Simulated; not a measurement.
# Y3Cs, a composed functional: a self-consistent calculation at fixed positions

Program: an electronic-structure code (development build), plane waves with its own PAW datasets. The cell is a known structure type with other elements put in, then strained and with its atoms displaced. It was generated, and needn't be a real material.

## Input

Lengths are in Å, energies in eV and positions fractional. Keys for the starting density, mixing and convergence are left out.

```yaml
crystal:
  lattice:
    - [5.219513, 0.04611, -0.026027]
    - [0.04611, 5.239824, -0.008092]
    - [-0.026027, -0.008092, 5.212892]
  atoms:
    - { symbol: "Y", position: [0.064202, 0.568629, 0.468791] }
    - { symbol: "Y", position: [0.573282, 0.998659, 0.504823] }
    - { symbol: "Y", position: [0.502805, 0.473919, 0.962421] }
    - { symbol: Cs, position: [0.104976, 0.99689, 0.967833] }
kpoints:
  mp_grid: { grid: [4, 4, 4], shift: [0.0, 0.0, 0.5] }
magnetization:
  spin_polarized: false
scf:
  occupations: { method: gaussian, width: 0.0164 }
  lower_state_search: "off"
hamiltonian:
  pseudopotentials: { kind: paw }
  xc: { exchange: { rpbe: 0.26, rpw86: 0.74 }, correlation: vwn5 }
basis:
  ecutwfc: 420
```

## Result

- Free energy: -17543.2340 eV per cell, -4385.8085 eV per atom (its zero depends on the PAW datasets)
- Energy extrapolated to zero smearing: -17543.2332 eV per cell
- Valence electrons: 42
- k-points at the start of the run: 32
- Spin: not polarised

Electrons near each atom are the smooth valence density's integral over a sphere (radii in Å: Y 1.40, Cs 1.40). The spheres may overlap, only waves up to 11 Å⁻¹ are summed, and the values aren't ionic charges.

| Atom | Electrons |
|---|---|
| Y 1 | 8.92 |
| Y 2 | 8.91 |
| Y 3 | 8.92 |
| Cs 4 | 6.79 |

Long-wave Fourier components of the smooth valence density, as its integral over the cell times exp(-iG·r), in electrons:

| h k l | d, Å | Re | Im |
|---|---|---|---|
| 0 1 0 | 5.239 | -1.42 | 2.32 |
| 1 0 0 | 5.219 | -3.35 | -3.14 |
| 0 0 1 | 5.213 | -2.47 | 1.81 |
| 1 1 0 | 3.730 | -0.35 | 6.06 |
| 1 0 -1 | 3.707 | -2.92 | -0.52 |
| 0 1 -1 | 3.701 | -3.48 | -4.31 |
| 0 1 1 | 3.690 | -1.99 | -2.97 |
| 1 0 1 | 3.670 | -3.07 | -4.84 |
| 1 -1 0 | 3.665 | -2.48 | -0.96 |
| 1 1 -1 | 3.047 | 14.9 | -9.44 |
| 1 1 1 | 3.021 | 16.4 | -4.86 |
| 1 -1 -1 | 3.005 | 16.5 | -7.44 |
| 1 -1 1 | 2.991 | 17.4 | -2.39 |
| 0 2 0 | 2.620 | 13.7 | -1.84 |

This state isn't known to be the ground state.
